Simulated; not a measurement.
# Cl, a composed functional: a self-consistent calculation at fixed positions

Program: an electronic-structure code (development build), plane waves with its own PAW datasets. The system is an isolated atom, molecule or cluster in a periodic box.

## Input

Lengths are in Å, energies in eV and positions fractional. Keys for the starting density, mixing and convergence are left out.

```yaml
crystal:
  lattice:
    - [9.268692, 0.0, 0.0]
    - [0.0, 9.29533, 0.0]
    - [0.0, 0.0, 9.397398]
  atoms:
    - { symbol: Cl, position: [0.5, 0.5, 0.5], spin: 2.0 }
kpoints:
  mp_grid: { grid: [1, 1, 1], shift: [0.0, 0.0, 0.0] }
magnetization:
  spin_polarized: true
scf:
  occupations: { method: fermi_dirac }
hamiltonian:
  pseudopotentials: { kind: paw }
  xc: { exchange: slater, correlation: lda }
basis:
  ecutwfc: 420
total_charge: 1
```

## Result

- Free energy: -1031.3314 eV per cell, -1031.3314 eV per atom (its zero depends on the PAW datasets)
- Energy extrapolated to zero smearing: -1031.2359 eV per cell
- Valence electrons: 6
- k-points at the start of the run: 1
- Spin: collinear
- Total spin moment of the cell: about 2.0 μB

Electrons near each atom are the smooth valence density's integral over a sphere (radii in Å: Cl 1.28). The spheres may overlap, only waves up to 11 Å⁻¹ are summed, and the values aren't ionic charges. The spin moments are the program's own, from other spheres that don't overlap.

| Atom | Electrons | Spin moment, μB |
|---|---|---|
| Cl 1 | 5.28 | 2.00 |

Long-wave Fourier components of the smooth valence density, as its integral over the cell times exp(-iG·r), in electrons:

| h k l | d, Å | Re | Im |
|---|---|---|---|
| 0 0 1 | 9.397 | -5.62 | 0.00 |
| 0 1 0 | 9.295 | -5.61 | 0.00 |
| 1 0 0 | 9.269 | -5.61 | 0.00 |
| 0 1 1 | 6.609 | 5.26 | 0.00 |
| 0 1 -1 | 6.609 | 5.26 | 0.00 |
| 1 0 1 | 6.599 | 5.25 | 0.00 |
| 1 0 -1 | 6.599 | 5.25 | 0.00 |
| 1 1 0 | 6.563 | 5.25 | 0.00 |
| 1 -1 0 | 6.563 | 5.25 | 0.00 |
| 1 1 1 | 5.381 | -4.92 | 0.00 |
| 1 1 -1 | 5.381 | -4.92 | 0.00 |
| 1 -1 1 | 5.381 | -4.92 | 0.00 |
| 1 -1 -1 | 5.381 | -4.92 | 0.00 |
| 0 0 2 | 4.699 | 4.62 | 0.00 |

This state isn't known to be the ground state.
